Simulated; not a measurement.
# Al2O2Cl2, BLYP: a self-consistent calculation at fixed positions

Program: an electronic-structure code (development build), plane waves with its own PAW datasets. The cell is strained, with displaced atoms. It was generated, and needn't be a real material.

## Input

Lengths are in Å, energies in eV and positions fractional. Keys for the starting density, mixing and convergence are left out.

```yaml
crystal:
  lattice:
    - [3.676278, 0.000886, 0.008635]
    - [0.000884, 3.669085, -0.001654]
    - [0.018296, -0.003513, 7.744135]
  atoms:
    - { symbol: Al, position: [0.001263, 0.501939, 0.057376] }
    - { symbol: Al, position: [0.487659, 0.035169, 0.92669] }
    - { symbol: O, position: [0.974446, 0.019407, 0.9191] }
    - { symbol: O, position: [0.529094, 0.477333, 0.079246] }
    - { symbol: Cl, position: [0.988333, 0.972882, 0.282347] }
    - { symbol: Cl, position: [0.546368, 0.506747, 0.708751] }
kpoints:
  mp_grid: { grid: [5, 5, 3], shift: [0.0, 0.0, 0.0] }
magnetization:
  spin_polarized: false
scf:
  occupations: { method: fermi_dirac }
  lower_state_search: "off"
hamiltonian:
  pseudopotentials: { kind: paw }
  xc: blyp
total_charge: 1
basis:
  ecutwfc: 420
```

## Result

- Free energy: -4398.7013 eV per cell, -733.1169 eV per atom (its zero depends on the PAW datasets)
- Energy extrapolated to zero smearing: -4398.6155 eV per cell
- Valence electrons: 31
- k-points at the start of the run: 38
- Spin: not polarised

Electrons near each atom are the smooth valence density's integral over a sphere (radii in Å: Al 1.40, O 0.95, Cl 1.28). The spheres may overlap, only waves up to 11 Å⁻¹ are summed, and the values aren't ionic charges.

| Atom | Electrons |
|---|---|
| Al 1 | 2.91 |
| Al 2 | 2.89 |
| O 3 | 5.78 |
| O 4 | 5.77 |
| Cl 5 | 6.00 |
| Cl 6 | 6.03 |

Long-wave Fourier components of the smooth valence density, as its integral over the cell times exp(-iG·r), in electrons:

| h k l | d, Å | Re | Im |
|---|---|---|---|
| 0 0 1 | 7.744 | 11.1 | 0.16 |
| 0 0 2 | 3.872 | -1.52 | -0.29 |
| 1 0 0 | 3.676 | 0.17 | 3.25 |
| 0 1 0 | 3.669 | -0.10 | -0.61 |
| 1 0 1 | 3.327 | -0.56 | -2.31 |
| 0 1 -1 | 3.317 | -0.36 | 1.10 |
| 1 0 -1 | 3.315 | 0.92 | 4.48 |
| 0 1 1 | 3.315 | 0.70 | -3.93 |
| 1 0 2 | 2.672 | 0.13 | 8.72 |
| 0 1 -2 | 2.664 | -0.07 | -10.8 |
| 0 1 2 | 2.662 | -0.30 | 8.38 |
| 1 0 -2 | 2.660 | -0.63 | -8.89 |
| 1 1 0 | 2.598 | 13.1 | -0.17 |
| 1 -1 0 | 2.596 | 12.9 | -1.21 |

This state isn't known to be the ground state.
